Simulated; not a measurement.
# N5Na15Sn3Au3Mg3, r2SCAN: a self-consistent calculation at fixed positions

Program: an electronic-structure code (development build), plane waves with its own PAW datasets. The cell is a stack of two films. It was generated, and needn't be a real material.

## Input

Lengths are in Å, energies in eV and positions fractional. Keys for the starting density, mixing and convergence are left out.

```yaml
crystal:
  lattice:
    - [4.471534, 0.01606, -0.065754]
    - [-0.01606, -4.557263, 0.032192]
    - [-0.487043, -0.238444, 32.752522]
  atoms:
    - { symbol: "N", position: [0.32018, 0.430192, 0.106197] }
    - { symbol: "N", position: [0.289066, 0.36296, 0.254617] }
    - { symbol: "N", position: [0.324362, 0.384376, 0.394407] }
    - { symbol: "N", position: [0.313047, 0.368869, 0.536114] }
    - { symbol: "N", position: [0.309207, 0.393836, 0.681301] }
    - { symbol: Na, position: [0.272938, 0.376585, 0.036526] }
    - { symbol: Na, position: [0.315437, 0.345383, 0.17755] }
    - { symbol: Na, position: [0.297941, 0.381749, 0.322814] }
    - { symbol: Na, position: [0.293628, 0.393203, 0.469049] }
    - { symbol: Na, position: [0.301319, 0.440755, 0.609247] }
    - { symbol: Na, position: [0.258092, 0.879666, 0.103903] }
    - { symbol: Na, position: [0.295595, 0.872127, 0.252792] }
    - { symbol: Na, position: [0.303771, 0.866643, 0.397239] }
    - { symbol: Na, position: [0.288124, 0.851072, 0.540872] }
    - { symbol: Na, position: [0.286648, 0.887628, 0.680781] }
    - { symbol: Na, position: [0.788539, 0.373819, 0.109722] }
    - { symbol: Na, position: [0.800847, 0.408007, 0.252895] }
    - { symbol: Na, position: [0.804319, 0.41315, 0.396571] }
    - { symbol: Na, position: [0.817078, 0.389813, 0.537898] }
    - { symbol: Na, position: [0.810208, 0.379909, 0.684405] }
    - { symbol: Sn, position: [0.048334, 0.083176, 0.742706] }
    - { symbol: Sn, position: [0.581996, 0.608378, 0.829708] }
    - { symbol: Sn, position: [0.048793, 0.077627, 0.919887] }
    - { symbol: Au, position: [0.578773, 0.065107, 0.787489] }
    - { symbol: Au, position: [0.119242, 0.605307, 0.87435] }
    - { symbol: Au, position: [0.60174, 0.08496, 0.969588] }
    - { symbol: Mg, position: [0.556255, 0.582611, 0.745111] }
    - { symbol: Mg, position: [0.081596, 0.104843, 0.831483] }
    - { symbol: Mg, position: [0.5771, 0.583884, 0.927077] }
kpoints:
  mp_grid: { grid: [4, 4, 1], shift: [0.5, 0.0, 0.5] }
magnetization:
  spin_polarized: false
scf:
  occupations: { method: fermi_dirac }
  lower_state_search: "off"
hamiltonian:
  pseudopotentials: { kind: paw }
  xc: r2scan
basis:
  ecutwfc: 500
```

## Result

- Free energy: -87633.9682 eV per cell, -3021.8610 eV per atom (its zero depends on the PAW datasets)
- Energy extrapolated to zero smearing: -87633.8547 eV per cell
- Valence electrons: 289
- k-points at the start of the run: 8
- Spin: not polarised

Electrons near each atom are the smooth valence density's integral over a sphere (radii in Å: N 1.02, Na 1.40, Sn 1.40, Au 1.40, Mg 1.40). The spheres may overlap, only waves up to 11 Å⁻¹ are summed, and the values aren't ionic charges.

| Atom | Electrons |
|---|---|
| N 1 | 4.64 |
| N 2 | 4.62 |
| N 3 | 4.61 |
| N 4 | 4.63 |
| N 5 | 4.63 |
| Na 6 | 8.31 |
| Na 7 | 8.34 |
| Na 8 | 8.45 |
| Na 9 | 8.44 |
| Na 10 | 8.36 |
| Na 11 | 8.53 |
| Na 12 | 8.47 |
| Na 13 | 8.48 |
| Na 14 | 8.48 |
| Na 15 | 8.65 |
| Na 16 | 8.53 |
| Na 17 | 8.51 |
| Na 18 | 8.53 |
| Na 19 | 8.52 |
| Na 20 | 8.69 |
| Sn 21 | 12.45 |
| Sn 22 | 12.53 |
| Sn 23 | 12.35 |
| Au 24 | 18.28 |
| Au 25 | 18.18 |
| Au 26 | 17.90 |
| Mg 27 | 9.05 |
| Mg 28 | 9.16 |
| Mg 29 | 9.00 |

Long-wave Fourier components of the smooth valence density, as its integral over the cell times exp(-iG·r), in electrons:

| h k l | d, Å | Re | Im |
|---|---|---|---|
| 0 0 1 | 32.739 | 28.6 | 52.4 |
| 0 0 2 | 16.370 | -21.4 | 35.4 |
| 0 0 3 | 10.913 | -18.6 | -1.95 |
| 0 0 4 | 8.185 | 1.93 | 1.04 |
| 0 0 5 | 6.548 | -14.7 | 14.2 |
| 0 0 6 | 5.457 | -29.0 | -5.26 |
| 0 0 7 | 4.677 | 2.41 | 61.6 |
| 0 1 0 | 4.557 | -31.7 | -40.5 |
| 0 1 1 | 4.522 | 10.7 | 24.0 |
| 0 1 -1 | 4.505 | 32.8 | -20.2 |
| 1 0 0 | 4.470 | -26.6 | -51.5 |
| 1 0 -1 | 4.447 | 16.4 | 15.8 |
| 1 0 1 | 4.412 | -19.5 | 17.1 |
| 0 1 2 | 4.406 | -17.6 | 6.38 |

This state isn't known to be the ground state.
